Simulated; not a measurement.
# CuF3K, r2SCANh: a self-consistent calculation at fixed positions

Program: an electronic-structure code (development build), plane waves with its own PAW datasets. The cell is a known structure type with other elements put in, at an estimated volume. It was generated, and needn't be a real material.

## Input

Lengths are in Å, energies in eV and positions fractional. Keys for the starting density, mixing and convergence are left out.

```yaml
crystal:
  lattice:
    - [4.157694, 0.0, 0.0]
    - [0.0, 4.157694, 0.0]
    - [0.0, 0.0, 4.157694]
  atoms:
    - { symbol: Cu, position: [0.5, 0.5, 0.5], spin: 1.0 }
    - { symbol: F, position: [0.5, 0.5, 0.0] }
    - { symbol: F, position: [0.0, 0.5, 0.5] }
    - { symbol: F, position: [0.5, 0.0, 0.5] }
    - { symbol: K, position: [0.0, 0.0, 0.0] }
kpoints:
  mp_grid: { grid: [4, 4, 4], shift: [0, 0, 0] }
magnetization:
  spin_polarized: true
scf:
  occupations: { method: fermi_dirac }
hamiltonian:
  pseudopotentials: { kind: paw }
  xc: r2scanh
basis:
  ecutwfc: 500
```

## Result

- Free energy: -10604.4966 eV per cell, -2120.8993 eV per atom (its zero depends on the PAW datasets)
- Energy extrapolated to zero smearing: -10604.4957 eV per cell
- Valence electrons: 49
- k-points at the start of the run: 10
- Spin: collinear
- Total spin moment of the cell: about 1.0 μB

Electrons near each atom are the smooth valence density's integral over a sphere (radii in Å: Cu 1.40, F 0.96, K 1.40). The spheres may overlap, only waves up to 11 Å⁻¹ are summed, and the values aren't ionic charges. The spin moments are the program's own, from other spheres that don't overlap.

| Atom | Electrons | Spin moment, μB |
|---|---|---|
| Cu 1 | 18.22 | 0.86 |
| F 2 | 6.74 | 0.02 |
| F 3 | 6.74 | 0.02 |
| F 4 | 6.72 | 0.08 |
| K 5 | 7.82 | 0.00 |

Long-wave Fourier components of the smooth valence density, as the integral over the cell of the density times exp(-iG·r), in electrons:

| h k l | d, Å | Re | Im |
|---|---|---|---|
| 0 0 1 | 4.158 | -15.9 | 0.00 |
| 0 1 0 | 4.158 | -16.0 | 0.00 |
| 1 0 0 | 4.158 | -15.9 | 0.00 |
| 0 1 1 | 2.940 | 13.7 | 0.00 |
| 0 1 -1 | 2.940 | 13.7 | 0.00 |
| 1 0 1 | 2.940 | 13.6 | 0.00 |
| 1 0 -1 | 2.940 | 13.6 | 0.00 |
| 1 1 0 | 2.940 | 13.7 | 0.00 |
| 1 -1 0 | 2.940 | 13.7 | 0.00 |
| 1 1 1 | 2.400 | 5.39 | 0.00 |
| 1 1 -1 | 2.400 | 5.39 | 0.00 |
| 1 -1 1 | 2.400 | 5.39 | 0.00 |
| 1 -1 -1 | 2.400 | 5.39 | 0.00 |
| 0 0 2 | 2.079 | 27.3 | 0.00 |

This state isn't known to be the ground state.
